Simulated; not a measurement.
# Zr2N2Cl2, r2SCAN: a self-consistent calculation at fixed positions

Program: an electronic-structure code (development build), plane waves with its own PAW datasets. The cell is a known structure type with other elements put in, at an estimated volume. It was generated, and needn't be a real material.

## Input

Lengths are in Å, energies in eV and positions fractional. Keys for the starting density, mixing and convergence are left out.

```yaml
crystal:
  lattice:
    - [4.040246, 0.0, 0.0]
    - [0.0, 3.515093, 0.0]
    - [0.0, 0.0, 8.54086]
  atoms:
    - { symbol: Zr, position: [0.0, 0.5, 0.095] }
    - { symbol: Zr, position: [0.5, 0.0, 0.905] }
    - { symbol: "N", position: [0.0, 0.0, 0.965] }
    - { symbol: "N", position: [0.5, 0.5, 0.035] }
    - { symbol: Cl, position: [0.0, 0.0, 0.35] }
    - { symbol: Cl, position: [0.5, 0.5, 0.65] }
kpoints:
  mp_grid: { grid: [5, 5, 2], shift: [0.5, 0.5, 0.5] }
magnetization:
  spin_polarized: false
scf:
  occupations: { method: fermi_dirac }
  lower_state_search: "off"
hamiltonian:
  pseudopotentials: { kind: paw }
  xc: r2scan
basis:
  ecutwfc: 500
```

## Result

- Free energy: -11338.4501 eV per cell, -1889.7417 eV per atom (its zero depends on the PAW datasets)
- Energy extrapolated to zero smearing: -11338.4501 eV per cell
- Valence electrons: 48
- k-points at the start of the run: 9
- Spin: not polarised

Electrons near each atom are the smooth valence density's integral over a sphere (radii in Å: Zr 1.40, N 1.02, Cl 1.28). The spheres may overlap, only waves up to 11 Å⁻¹ are summed, and the values aren't ionic charges.

| Atom | Electrons |
|---|---|
| Zr 1 | 10.40 |
| Zr 2 | 10.40 |
| N 3 | 5.19 |
| N 4 | 5.19 |
| Cl 5 | 6.18 |
| Cl 6 | 6.18 |

Long-wave Fourier components of the smooth valence density, as its integral over the cell times exp(-iG·r), in electrons:

| h k l | d, Å | Re | Im |
|---|---|---|---|
| 0 0 1 | 8.541 | 19.4 | 0.00 |
| 0 0 2 | 4.270 | 10.6 | 0.00 |
| 1 0 1 | 3.652 | 0.00 | -13.3 |
| 1 0 -1 | 3.652 | 0.00 | 13.3 |
| 0 1 1 | 3.251 | 0.00 | 2.31 |
| 0 1 -1 | 3.251 | 0.00 | -2.31 |
| 1 0 2 | 2.935 | 0.00 | -1.33 |
| 1 0 -2 | 2.935 | 0.00 | 1.33 |
| 0 0 3 | 2.847 | 9.47 | 0.00 |
| 0 1 2 | 2.714 | 0.00 | 18.1 |
| 0 1 -2 | 2.714 | 0.00 | -18.1 |
| 1 1 0 | 2.652 | 2.03 | 0.00 |
| 1 -1 0 | 2.652 | 2.03 | 0.00 |
| 1 1 1 | 2.533 | -4.90 | 0.00 |

This state isn't known to be the ground state.
